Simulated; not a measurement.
# TiCs2Cl6, r2SCAN: a self-consistent calculation at fixed positions

Program: an electronic-structure code (development build), plane waves with its own PAW datasets. The cell matches entry 1010194 of the Crystallography Open Database, at 1.003 times its volume per atom.

## Input

Lengths are in Å, energies in eV and positions fractional. Keys for the starting density, mixing and convergence are left out.

```yaml
crystal:
  lattice:
    - [0.0, 5.11455, 5.11455]
    - [5.11455, 0.0, 5.11455]
    - [5.11455, 5.11455, 0.0]
  atoms:
    - { symbol: Ti, position: [0.0, 0.0, 0.0] }
    - { symbol: Cs, position: [0.25, 0.25, 0.25] }
    - { symbol: Cs, position: [0.75, 0.75, 0.75] }
    - { symbol: Cl, position: [0.77, 0.23, 0.23] }
    - { symbol: Cl, position: [0.23, 0.77, 0.23] }
    - { symbol: Cl, position: [0.23, 0.77, 0.77] }
    - { symbol: Cl, position: [0.77, 0.23, 0.77] }
    - { symbol: Cl, position: [0.23, 0.23, 0.77] }
    - { symbol: Cl, position: [0.77, 0.77, 0.23] }
kpoints:
  mp_grid: { grid: [3, 3, 3], shift: [0.0, 0.0, 0.0] }
magnetization:
  spin_polarized: false
scf:
  occupations: { method: fermi_dirac, width: 0.0175 }
  lower_state_search: "off"
hamiltonian:
  pseudopotentials: { kind: paw }
  xc: r2scan
basis:
  ecutwfc: 500
```

## Result

- Free energy: -20396.7525 eV per cell, -2266.3058 eV per atom (its zero depends on the PAW datasets)
- Energy extrapolated to zero smearing: -20396.7525 eV per cell
- Valence electrons: 72
- k-points at the start of the run: 4
- Spin: not polarised

Electrons near each atom are the smooth valence density's integral over a sphere (radii in Å: Ti 1.40, Cs 1.40, Cl 1.28). The spheres may overlap, only waves up to 11 Å⁻¹ are summed, and the values aren't ionic charges.

| Atom | Electrons |
|---|---|
| Ti 1 | 10.99 |
| Cs 2 | 6.68 |
| Cs 3 | 6.68 |
| Cl 4 | 6.25 |
| Cl 5 | 6.25 |
| Cl 6 | 6.25 |
| Cl 7 | 6.25 |
| Cl 8 | 6.25 |
| Cl 9 | 6.25 |

Long-wave Fourier components of the smooth valence density, as its integral over the cell times exp(-iG·r), in electrons:

| h k l | d, Å | Re | Im |
|---|---|---|---|
| 0 0 1 | 5.906 | 14.5 | 0.00 |
| 0 1 0 | 5.906 | 14.5 | 0.00 |
| 1 0 0 | 5.906 | 14.5 | 0.00 |
| 1 1 1 | 5.906 | 14.5 | 0.00 |
| 0 1 1 | 5.115 | 9.31 | 0.00 |
| 1 0 1 | 5.115 | 9.31 | 0.00 |
| 1 1 0 | 5.115 | 9.31 | 0.00 |
| 0 1 -1 | 3.616 | 8.00 | 0.00 |
| 1 0 -1 | 3.616 | 8.00 | 0.00 |
| 1 1 2 | 3.616 | 8.00 | 0.00 |
| 1 -1 0 | 3.616 | 8.00 | 0.00 |
| 1 2 1 | 3.616 | 8.00 | 0.00 |
| 2 1 1 | 3.616 | 8.00 | 0.00 |
| 0 1 2 | 3.084 | 6.33 | 0.00 |

This state isn't known to be the ground state.
